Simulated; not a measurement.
# Ca4Si4Zn4, a composed functional: a self-consistent calculation at fixed positions

Program: an electronic-structure code (development build), plane waves with its own PAW datasets. The cell is a known structure type with other elements put in, at an estimated volume, with no exact symmetry. It was generated, and needn't be a real material.

## Input

Lengths are in Å, energies in eV and positions fractional. Keys for the starting density, mixing and convergence are left out.

```yaml
crystal:
  lattice:
    - [7.56132629, 0.03632607, -0.01029123]
    - [0.02152923, 4.37468546, 0.0061249]
    - [-0.01146818, 0.01151621, 8.32839607]
  atoms:
    - { symbol: Ca, position: [0.012562, 0.235731, 0.683272] }
    - { symbol: Ca, position: [0.48151, 0.766685, 0.175671] }
    - { symbol: Ca, position: [0.519137, 0.234426, 0.829984] }
    - { symbol: Ca, position: [0.989106, 0.750765, 0.318296] }
    - { symbol: Si, position: [0.270144, 0.251629, 0.389336] }
    - { symbol: Si, position: [0.224697, 0.762717, 0.880624] }
    - { symbol: Si, position: [0.764386, 0.245672, 0.119033] }
    - { symbol: Si, position: [0.747681, 0.743732, 0.612111] }
    - { symbol: Zn, position: [0.143811, 0.252383, 0.067232] }
    - { symbol: Zn, position: [0.355056, 0.749584, 0.553957] }
    - { symbol: Zn, position: [0.645531, 0.243556, 0.42929] }
    - { symbol: Zn, position: [0.863393, 0.764213, 0.945947] }
kpoints:
  mp_grid: { grid: [3, 4, 2], shift: [0.0, 0.5, 0.0] }
magnetization:
  spin_polarized: false
scf:
  occupations: { method: fermi_dirac }
  lower_state_search: "off"
hamiltonian:
  pseudopotentials: { kind: paw }
  xc: { exchange: { slater: 0.51, pbe: 0.49 }, correlation: vwn5 }
basis:
  ecutwfc: 420
```

## Result

- Free energy: -22934.0304 eV per cell, -1911.1692 eV per atom (its zero depends on the PAW datasets)
- Energy extrapolated to zero smearing: -22933.9925 eV per cell
- Valence electrons: 104
- k-points at the start of the run: 12
- Spin: not polarised

Electrons near each atom are the smooth valence density's integral over a sphere (radii in Å: Ca 1.40, Si 1.40, Zn 1.40). The spheres may overlap, only waves up to 11 Å⁻¹ are summed, and the values aren't ionic charges.

| Atom | Electrons |
|---|---|
| Ca 1 | 8.44 |
| Ca 2 | 8.43 |
| Ca 3 | 8.40 |
| Ca 4 | 8.44 |
| Si 5 | 3.15 |
| Si 6 | 3.12 |
| Si 7 | 3.15 |
| Si 8 | 3.09 |
| Zn 9 | 11.12 |
| Zn 10 | 11.11 |
| Zn 11 | 11.10 |
| Zn 12 | 11.14 |

Long-wave Fourier components of the smooth valence density, as the integral over the cell of the density times exp(-iG·r), in electrons:

| h k l | d, Å | Re | Im |
|---|---|---|---|
| 0 0 1 | 8.328 | 0.84 | -2.05 |
| 1 0 0 | 7.561 | 1.00 | -0.29 |
| 1 0 -1 | 5.606 | 11.4 | -0.40 |
| 1 0 1 | 5.590 | 11.2 | 1.12 |
| 0 1 0 | 4.375 | 3.42 | -0.01 |
| 0 0 2 | 4.164 | 11.8 | 0.63 |
| 0 1 1 | 3.877 | 5.46 | 0.26 |
| 0 1 -1 | 3.868 | -3.55 | -1.09 |
| 1 1 0 | 3.803 | 0.53 | 1.53 |
| 2 0 0 | 3.780 | 10.3 | 0.15 |
| 1 -1 0 | 3.771 | -1.39 | 0.23 |
| 1 0 -2 | 3.652 | 14.4 | 1.17 |
| 1 0 2 | 3.643 | -15.9 | -1.95 |
| 1 1 1 | 3.460 | -20.3 | 1.88 |

This state isn't known to be the ground state.
